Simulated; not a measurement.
# K4P4Na2In2, a composed functional: a self-consistent calculation at fixed positions

Program: an electronic-structure code (development build), plane waves with its own PAW datasets. The cell is a slab in vacuum. It was generated, and needn't be a real material.

## Input

Lengths are in Å, energies in eV and positions fractional. Keys for the starting density, mixing and convergence are left out.

```yaml
crystal:
  lattice:
    - [8.731305, 0.0, 0.0]
    - [2.541215, -6.184062, 0.0]
    - [0.0, 0.0, 21.70207975]
  atoms:
    - { symbol: K, position: [0.543565, 0.46937, 0.45200664] }
    - { symbol: K, position: [0.137665, 0.702227, 0.5497409] }
    - { symbol: K, position: [0.305565, 0.079065, 0.4149937] }
    - { symbol: K, position: [0.362916, 0.080729, 0.58902874] }
    - { symbol: P, position: [0.172801, 0.63195, 0.39166753] }
    - { symbol: P, position: [0.497914, 0.537837, 0.60833247] }
    - { symbol: P, position: [0.666832, 0.891986, 0.47809893] }
    - { symbol: P, position: [0.997137, 0.292437, 0.53055538] }
    - { symbol: Na, position: [0.746927, 0.12067, 0.56927121] }
    - { symbol: Na, position: [0.912195, 0.041415, 0.43735776] }
    - { symbol: In, position: [0.911259, 0.550964, 0.4356621] }
    - { symbol: In, position: [0.758711, 0.611917, 0.57057283] }
kpoints:
  mp_grid: { grid: [3, 3, 1], shift: [0.0, 0.0, 0.0] }
magnetization:
  spin_polarized: false
scf:
  occupations: { method: methfessel_paxton, width: 0.0117 }
  lower_state_search: "off"
hamiltonian:
  pseudopotentials: { kind: paw }
  xc: { exchange: slater, correlation: lyp }
efield:
  axis: 3
  dipole_correction: true
basis:
  ecutwfc: 420
```

## Result

- Free energy: -22461.9919 eV per cell, -1871.8327 eV per atom (its zero depends on the PAW datasets)
- Energy extrapolated to zero smearing: -22461.9917 eV per cell
- Valence electrons: 100
- k-points at the start of the run: 5
- Spin: not polarised

Electrons near each atom are the smooth valence density's integral over a sphere (radii in Å: K 1.40, P 1.39, Na 1.40, In 1.40). The spheres may overlap, only waves up to 11 Å⁻¹ are summed, and the values aren't ionic charges.

| Atom | Electrons |
|---|---|
| K 1 | 7.84 |
| K 2 | 7.84 |
| K 3 | 7.81 |
| K 4 | 7.81 |
| P 5 | 4.08 |
| P 6 | 4.13 |
| P 7 | 4.32 |
| P 8 | 4.36 |
| Na 9 | 8.35 |
| Na 10 | 8.34 |
| In 11 | 11.49 |
| In 12 | 11.53 |

Long-wave Fourier components of the smooth valence density, as its integral over the cell times exp(-iG·r), in electrons:

| h k l | d, Å | Re | Im |
|---|---|---|---|
| 0 0 1 | 21.702 | -89.0 | 1.34 |
| 0 0 2 | 10.851 | 60.4 | -1.96 |
| 1 0 0 | 8.076 | 7.01 | 13.2 |
| 1 0 1 | 7.569 | -11.9 | -20.5 |
| 1 0 -1 | 7.569 | -2.74 | -6.29 |
| 0 0 3 | 7.234 | -24.4 | 1.49 |
| 1 0 2 | 6.479 | 14.6 | 24.1 |
| 1 0 -2 | 6.479 | 0.85 | 2.57 |
| 0 1 0 | 6.184 | -6.70 | 4.33 |
| 1 1 0 | 6.171 | -5.67 | -3.65 |
| 0 1 1 | 5.947 | 5.66 | -3.63 |
| 0 1 -1 | 5.947 | 6.07 | -3.95 |
| 1 1 1 | 5.936 | 6.57 | 3.66 |
| 1 1 -1 | 5.936 | 3.31 | 2.64 |

This state isn't known to be the ground state.
